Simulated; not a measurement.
# Fe4Y2, PBE: a self-consistent calculation at fixed positions

Program: an electronic-structure code (development build), plane waves with its own PAW datasets. The cell is a known structure type with other elements put in, then strained and with its atoms displaced. It was generated, and needn't be a real material.

## Input

Lengths are in Å, energies in eV and positions fractional. Keys for the starting density, mixing and convergence are left out.

```yaml
crystal:
  lattice:
    - [-0.007641, 3.578287, 3.384671]
    - [3.512887, -0.15, 3.52703]
    - [3.40154, 3.609299, -0.038653]
  atoms:
    - { symbol: Fe, position: [0.628566, 0.622036, 0.656305] }
    - { symbol: Fe, position: [0.15509, 0.591838, 0.591264] }
    - { symbol: Fe, position: [0.610908, 0.627342, 0.107333] }
    - { symbol: Fe, position: [0.657717, 0.084319, 0.58097] }
    - { symbol: "Y", position: [0.997413, 0.030361, 0.982626] }
    - { symbol: "Y", position: [0.246907, 0.232533, 0.263836] }
kpoints:
  mp_grid: { grid: [5, 4, 5], shift: [0.0, 0.0, 0.0] }
magnetization:
  spin_polarized: false
scf:
  occupations: { method: fermi_dirac }
  lower_state_search: "off"
hamiltonian:
  pseudopotentials: { kind: paw }
  xc: pbe
basis:
  ecutwfc: 420
```

## Result

- Free energy: -25618.0911 eV per cell, -4269.6818 eV per atom (its zero depends on the PAW datasets)
- Energy extrapolated to zero smearing: -25617.9241 eV per cell
- Valence electrons: 86
- k-points at the start of the run: 51
- Spin: not polarised

Electrons near each atom are the smooth valence density's integral over a sphere (radii in Å: Fe 1.40, Y 1.40). The spheres may overlap, only waves up to 11 Å⁻¹ are summed, and the values aren't ionic charges.

| Atom | Electrons |
|---|---|
| Fe 1 | 16.14 |
| Fe 2 | 16.06 |
| Fe 3 | 16.10 |
| Fe 4 | 16.09 |
| Y 5 | 9.28 |
| Y 6 | 9.25 |

Long-wave Fourier components of the smooth valence density, as its integral over the cell times exp(-iG·r), in electrons:

| h k l | d, Å | Re | Im |
|---|---|---|---|
| 0 1 0 | 4.231 | -10.6 | 10.7 |
| 0 0 1 | 4.056 | -13.2 | 10.0 |
| 1 0 0 | 4.011 | -11.8 | 11.1 |
| 1 1 1 | 4.006 | -2.45 | -20.0 |
| 1 0 1 | 3.664 | -4.70 | 1.33 |
| 1 1 0 | 3.471 | -0.03 | -1.82 |
| 0 1 1 | 3.458 | -4.65 | -1.11 |
| 0 1 -1 | 2.585 | 8.22 | 3.28 |
| 1 -1 0 | 2.557 | 10.2 | 9.78 |
| 1 2 1 | 2.486 | 8.69 | 1.88 |
| 1 1 2 | 2.475 | 6.60 | 11.0 |
| 2 1 1 | 2.459 | 7.89 | 5.82 |
| 1 0 -1 | 2.416 | 7.28 | 1.29 |
| 1 -1 1 | 2.245 | 16.3 | -14.9 |

This state isn't known to be the ground state.
